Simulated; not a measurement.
# Mo4N2, a composed functional: a self-consistent calculation at fixed positions

Program: an electronic-structure code (development build), plane waves with its own PAW datasets. The cell is disordered. It was generated, and needn't be a real material.

## Input

Lengths are in Å, energies in eV and positions fractional. Keys for the starting density, mixing and convergence are left out.

```yaml
crystal:
  lattice:
    - [4.505853, -0.577734, 0.392641]
    - [-0.174212, 4.101563, 0.049136]
    - [-0.038532, 0.629095, 4.415818]
  atoms:
    - { symbol: Mo, position: [0.569946, 0.661004, 0.040621] }
    - { symbol: Mo, position: [0.074145, 0.118879, 0.919416] }
    - { symbol: Mo, position: [0.937119, 0.641747, 0.567677] }
    - { symbol: Mo, position: [0.673454, 0.131124, 0.364306] }
    - { symbol: "N", position: [0.45112, 0.440484, 0.643768] }
    - { symbol: "N", position: [0.347176, 0.851188, 0.684097] }
kpoints:
  mp_grid: { grid: [4, 5, 4], shift: [0.0, 0.0, 0.0] }
magnetization:
  spin_polarized: false
scf:
  occupations: { method: fermi_dirac }
  lower_state_search: "off"
hamiltonian:
  pseudopotentials: { kind: paw }
  xc: { exchange: r2scan, correlation: pbe }
basis:
  ecutwfc: 500
```

## Result

- Free energy: -20633.0131 eV per cell, -3438.8355 eV per atom (its zero depends on the PAW datasets)
- Energy extrapolated to zero smearing: -20632.9451 eV per cell
- Valence electrons: 66
- k-points at the start of the run: 42
- Spin: not polarised

Electrons near each atom are the smooth valence density's integral over a sphere (radii in Å: Mo 1.40, N 1.02). The spheres may overlap, only waves up to 11 Å⁻¹ are summed, and the values aren't ionic charges.

| Atom | Electrons |
|---|---|
| Mo 1 | 12.99 |
| Mo 2 | 12.82 |
| Mo 3 | 13.02 |
| Mo 4 | 13.13 |
| N 5 | 4.87 |
| N 6 | 5.07 |

Long-wave Fourier components of the smooth valence density, as its integral over the cell times exp(-iG·r), in electrons:

| h k l | d, Å | Re | Im |
|---|---|---|---|
| 1 0 0 | 4.478 | -1.55 | 8.59 |
| 0 0 1 | 4.391 | -1.32 | 5.86 |
| 0 1 0 | 3.992 | 1.27 | 3.73 |
| 1 -1 0 | 3.286 | 4.70 | 0.62 |
| 1 0 1 | 3.281 | 8.13 | 1.39 |
| 0 1 1 | 3.232 | -1.07 | -3.29 |
| 1 0 -1 | 3.008 | -11.9 | -11.7 |
| 1 1 0 | 2.746 | 2.75 | -4.52 |
| 0 1 -1 | 2.737 | 6.47 | 2.36 |
| 1 -1 -1 | 2.728 | 12.5 | 4.70 |
| 1 -1 1 | 2.544 | 19.5 | 14.5 |
| 1 1 1 | 2.526 | 10.1 | -18.1 |
| 2 0 0 | 2.239 | 8.28 | -5.01 |
| 0 0 2 | 2.196 | 7.62 | -0.94 |

This state isn't known to be the ground state.
